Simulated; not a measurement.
# Co2O2, r2SCAN: a self-consistent calculation at fixed positions

Program: an electronic-structure code (development build), plane waves with its own PAW datasets. The cell is a known structure type with other elements put in, at an estimated volume. It was generated, and needn't be a real material.

## Input

Lengths are in Å, energies in eV and positions fractional. Keys for the starting density, mixing and convergence are left out.

```yaml
crystal:
  lattice:
    - [4.35255493, 2.17627747, 2.17627747]
    - [2.17627747, 4.35255493, 2.17627747]
    - [2.17627747, 2.17627747, 4.35255493]
  atoms:
    - { symbol: Co, position: [0.0, 0.0, 0.0], spin: 3.0 }
    - { symbol: Co, position: [0.5, 0.5, 0.5], spin: -3.0 }
    - { symbol: O, position: [0.25, 0.25, 0.25] }
    - { symbol: O, position: [0.75, 0.75, 0.75] }
kpoints:
  mp_grid: { grid: [7, 7, 7], shift: [0.5, 0.5, 0.5] }
magnetization:
  spin_polarized: true
scf:
  occupations: { method: fermi_dirac }
hamiltonian:
  pseudopotentials: { kind: paw }
  xc: r2scan
basis:
  ecutwfc: 500
```

## Result

- Free energy: -11399.2088 eV per cell, -2849.8022 eV per atom (its zero depends on the PAW datasets)
- Energy extrapolated to zero smearing: -11399.2081 eV per cell
- Valence electrons: 46
- k-points at the start of the run: 44
- Spin: collinear
- Total spin moment of the cell: about 0.0 μB

Electrons near each atom are the smooth valence density's integral over a sphere (radii in Å: Co 1.39, O 0.95). The spheres may overlap, only waves up to 11 Å⁻¹ are summed, and the values aren't ionic charges. The spin moments are the program's own, from other spheres that don't overlap.

| Atom | Electrons | Spin moment, μB |
|---|---|---|
| Co 1 | 16.24 | 2.55 |
| Co 2 | 16.24 | -2.55 |
| O 3 | 5.75 | 0.00 |
| O 4 | 5.75 | 0.00 |

Long-wave Fourier components of the smooth valence density, as its integral over the cell times exp(-iG·r), in electrons:

| h k l | d, Å | Re | Im |
|---|---|---|---|
| 2 2 2 | 2.513 | 14.8 | 0.00 |
| 0 1 1 | 2.513 | 14.8 | 0.00 |
| 1 0 1 | 2.513 | 14.8 | 0.00 |
| 1 1 0 | 2.513 | 14.8 | 0.00 |
| 1 1 2 | 2.176 | 27.3 | 0.00 |
| 1 2 1 | 2.176 | 27.3 | 0.00 |
| 2 1 1 | 2.176 | 27.3 | 0.00 |
| 3 3 2 | 1.539 | 18.7 | 0.00 |
| 2 3 3 | 1.539 | 18.7 | 0.00 |
| 3 2 3 | 1.539 | 18.7 | 0.00 |
| 0 1 -1 | 1.539 | 18.4 | 0.00 |
| 1 0 -1 | 1.539 | 18.4 | 0.00 |
| 1 -1 0 | 1.539 | 18.4 | 0.00 |
| 3 3 4 | 1.312 | 9.45 | 0.00 |

This state isn't known to be the ground state.
